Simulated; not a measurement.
# Sb2Na5, HSE06: a self-consistent calculation at fixed positions

Program: an electronic-structure code (development build), plane waves with its own PAW datasets. The cell is a crystal's, with a point defect. It was generated, and needn't be a real material.

## Input

Lengths are in Å, energies in eV and positions fractional. Keys for the starting density, mixing and convergence are left out.

```yaml
crystal:
  lattice:
    - [5.33717, 0.026009, -0.052345]
    - [-2.64606, 4.534354, -0.017514]
    - [-0.092823, -0.089452, 9.938807]
  atoms:
    - { symbol: Sb, position: [0.325692, 0.673393, 0.257289] }
    - { symbol: Sb, position: [0.751889, 0.321519, 0.736452] }
    - { symbol: Na, position: [0.96292, 0.988059, 0.230326] }
    - { symbol: Na, position: [0.965229, 0.975722, 0.727115] }
    - { symbol: Na, position: [0.395854, 0.696233, 0.594484] }
    - { symbol: Na, position: [0.682415, 0.323757, 0.062638] }
    - { symbol: Na, position: [0.327753, 0.670429, 0.886769] }
kpoints:
  mp_grid: { grid: [3, 3, 1], shift: [0, 0, 0] }
magnetization:
  spin_polarized: false
scf:
  occupations: { method: fermi_dirac }
hamiltonian:
  pseudopotentials: { kind: paw }
  xc: hse06
basis:
  ecutwfc: 420
```

## Result

The hybrid ran on the mesh above. Its free energy and density were then corrected to a 4×4×2 mesh, by adding the change that a PBE run showed between the two meshes.

- Free energy: -20411.5691 eV per cell, -2915.9384 eV per atom (its zero depends on the PAW datasets)
- Valence electrons: 75
- k-points at the start of the run: 5
- Spin: not polarised

Electrons near each atom are the smooth valence density's integral over a sphere (radii in Å: Sb 1.40, Na 1.40). The spheres may overlap, only waves up to 11 Å⁻¹ are summed, and the values aren't ionic charges.

| Atom | Electrons |
|---|---|
| Sb 1 | 13.01 |
| Sb 2 | 13.16 |
| Na 3 | 8.28 |
| Na 4 | 8.41 |
| Na 5 | 8.23 |
| Na 6 | 8.20 |
| Na 7 | 8.25 |

Long-wave Fourier components of the smooth valence density, as its integral over the cell times exp(-iG·r), in electrons:

| h k l | d, Å | Re | Im |
|---|---|---|---|
| 0 0 1 | 9.936 | 5.27 | 7.09 |
| 0 0 2 | 4.968 | -29.8 | -10.0 |
| 1 0 0 | 4.622 | -3.21 | 0.47 |
| 1 -1 0 | 4.583 | -13.9 | 14.0 |
| 0 1 0 | 4.547 | -5.12 | 8.47 |
| 1 0 -1 | 4.233 | 11.3 | 3.58 |
| 1 -1 -1 | 4.173 | -8.86 | -0.50 |
| 0 1 -1 | 4.163 | -11.9 | -4.43 |
| 1 -1 1 | 4.151 | -0.17 | -12.2 |
| 1 0 1 | 4.150 | -12.1 | 5.33 |
| 0 1 1 | 4.106 | 5.43 | -8.79 |
| 1 0 -2 | 3.428 | -23.2 | -1.99 |
| 0 1 -2 | 3.385 | -2.11 | -0.18 |
| 1 -1 -2 | 3.381 | 0.86 | -4.50 |

This state isn't known to be the ground state.
